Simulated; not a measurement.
# SnAuCd2Se4, r2SCAN: a self-consistent calculation at fixed positions

Program: an electronic-structure code (development build), plane waves with its own PAW datasets. The cell is a known structure type with other elements put in, at an estimated volume, with no exact symmetry. It was generated, and needn't be a real material.

## Input

Lengths are in Å, energies in eV and positions fractional. Keys for the starting density, mixing and convergence are left out.

```yaml
crystal:
  lattice:
    - [-3.62388419, 3.76413542, 3.27952228]
    - [3.78482398, -3.9020887, 3.62651488]
    - [3.71418261, 3.99238611, -3.43967558]
  atoms:
    - { symbol: Sn, position: [0.500295, 0.492779, 0.006262] }
    - { symbol: Au, position: [0.002216, 0.002292, 0.998365] }
    - { symbol: Cd, position: [0.493737, 0.999978, 0.480443] }
    - { symbol: Cd, position: [0.000617, 0.511451, 0.511994] }
    - { symbol: Se, position: [0.561337, 0.550633, 0.643612] }
    - { symbol: Se, position: [0.425729, 0.086519, 0.985915] }
    - { symbol: Se, position: [0.898292, 0.894194, 0.329685] }
    - { symbol: Se, position: [0.106519, 0.418208, 0.016751] }
kpoints:
  mp_grid: { grid: [4, 4, 4], shift: [0.5, 0.5, 0.0] }
magnetization:
  spin_polarized: false
scf:
  occupations: { method: fermi_dirac }
  lower_state_search: "off"
hamiltonian:
  pseudopotentials: { kind: paw }
  xc: r2scan
basis:
  ecutwfc: 500
```

## Result

- Free energy: -57650.9539 eV per cell, -7206.3692 eV per atom (its zero depends on the PAW datasets)
- Energy extrapolated to zero smearing: -57650.8975 eV per cell
- Valence electrons: 137
- k-points at the start of the run: 32
- Spin: not polarised

Electrons near each atom are the smooth valence density's integral over a sphere (radii in Å: Sn 1.40, Au 1.40, Cd 1.40, Se 1.40). The spheres may overlap, only waves up to 11 Å⁻¹ are summed, and the values aren't ionic charges.

| Atom | Electrons |
|---|---|
| Sn 1 | 12.56 |
| Au 2 | 17.96 |
| Cd 3 | 18.46 |
| Cd 4 | 18.47 |
| Se 5 | 14.98 |
| Se 6 | 15.13 |
| Se 7 | 15.08 |
| Se 8 | 15.24 |

Long-wave Fourier components of the smooth valence density, as its integral over the cell times exp(-iG·r), in electrons:

| h k l | d, Å | Re | Im |
|---|---|---|---|
| 0 0 1 | 5.455 | 5.61 | -2.63 |
| 1 -1 0 | 5.320 | 8.16 | -2.56 |
| 0 1 -1 | 5.261 | 3.71 | -2.32 |
| 0 1 0 | 5.202 | 2.38 | -0.61 |
| 1 0 0 | 5.048 | 1.61 | -2.29 |
| 1 0 -1 | 4.954 | 3.07 | -3.31 |
| 1 -1 1 | 3.875 | 31.9 | 2.06 |
| 1 -1 -1 | 3.745 | 26.3 | 3.56 |
| 1 1 -1 | 3.448 | 4.43 | -3.50 |
| 1 -2 1 | 3.128 | 0.42 | -30.2 |
| 0 1 -2 | 3.123 | 3.57 | -42.9 |
| 1 0 1 | 3.087 | 6.73 | -31.6 |
| 0 1 1 | 3.086 | 9.08 | -34.4 |
| 1 -2 0 | 3.081 | -0.11 | -29.6 |

This state isn't known to be the ground state.
